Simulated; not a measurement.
# B4Os6Lu2, revPBE: a self-consistent calculation at fixed positions

Program: an electronic-structure code (development build), plane waves with its own PAW datasets. The cell is strained, with displaced atoms. It was generated, and needn't be a real material.

## Input

Lengths are in Å, energies in eV and positions fractional. Keys for the starting density, mixing and convergence are left out.

```yaml
crystal:
  lattice:
    - [5.580321, 0.028907, 0.148402]
    - [-2.681772, 4.345276, 2.719985]
    - [0.16671, -0.188282, 5.878672]
  atoms:
    - { symbol: B, position: [0.325474, 0.675134, 0.169589] }
    - { symbol: B, position: [0.340012, 0.684667, 0.653809] }
    - { symbol: B, position: [0.658404, 0.339568, 0.324744] }
    - { symbol: B, position: [0.669007, 0.336564, 0.831649] }
    - { symbol: Os, position: [0.48611, 0.995517, 0.259014] }
    - { symbol: Os, position: [0.519038, 0.023715, 0.757922] }
    - { symbol: Os, position: [0.50917, 0.51475, 0.986261] }
    - { symbol: Os, position: [0.492237, 0.488021, 0.506463] }
    - { symbol: Os, position: [0.004801, 0.48566, 0.997661] }
    - { symbol: Os, position: [0.988758, 0.477651, 0.519138] }
    - { symbol: Lu, position: [0.018381, 0.991905, 0.997896] }
    - { symbol: Lu, position: [0.992511, 0.012995, 0.493167] }
kpoints:
  mp_grid: { grid: [4, 4, 4], shift: [0.5, 0.5, 0.5] }
magnetization:
  spin_polarized: false
scf:
  occupations: { method: fermi_dirac, width: 0.0626 }
  lower_state_search: "off"
hamiltonian:
  pseudopotentials: { kind: paw }
  xc: revpbe
basis:
  ecutwfc: 420
```

## Result

- Free energy: -98472.9305 eV per cell, -8206.0775 eV per atom (its zero depends on the PAW datasets)
- Energy extrapolated to zero smearing: -98472.8887 eV per cell
- Valence electrons: 158
- k-points at the start of the run: 32
- Spin: not polarised

Electrons near each atom are the smooth valence density's integral over a sphere (radii in Å: B 1.15, Os 1.40, Lu 1.40). The spheres may overlap, only waves up to 11 Å⁻¹ are summed, and the values aren't ionic charges.

| Atom | Electrons |
|---|---|
| B 1 | 3.60 |
| B 2 | 3.63 |
| B 3 | 3.62 |
| B 4 | 3.98 |
| Os 5 | 15.69 |
| Os 6 | 15.78 |
| Os 7 | 15.42 |
| Os 8 | 15.50 |
| Os 9 | 15.37 |
| Os 10 | 15.54 |
| Lu 11 | 23.15 |
| Lu 12 | 23.15 |

Long-wave Fourier components of the smooth valence density, as its integral over the cell times exp(-iG·r), in electrons:

| h k l | d, Å | Re | Im |
|---|---|---|---|
| 0 0 1 | 5.048 | -0.12 | 2.59 |
| 0 1 1 | 4.755 | 2.19 | 1.27 |
| 1 0 0 | 4.752 | 12.5 | -0.46 |
| 1 -1 0 | 4.694 | 12.1 | 0.29 |
| 0 1 0 | 4.447 | 12.9 | -4.50 |
| 1 0 1 | 4.156 | -2.38 | -3.30 |
| 1 -1 -1 | 3.932 | 0.24 | -4.01 |
| 1 -1 1 | 3.092 | -0.37 | -4.86 |
| 1 0 -1 | 3.026 | 2.36 | -2.13 |
| 1 1 1 | 2.983 | -3.28 | -1.76 |
| 0 1 2 | 2.931 | -13.5 | 3.57 |
| 1 -2 -1 | 2.871 | -1.79 | -8.94 |
| 2 -1 0 | 2.787 | 19.8 | 0.46 |
| 0 1 -1 | 2.718 | -1.65 | 6.28 |

This state isn't known to be the ground state.
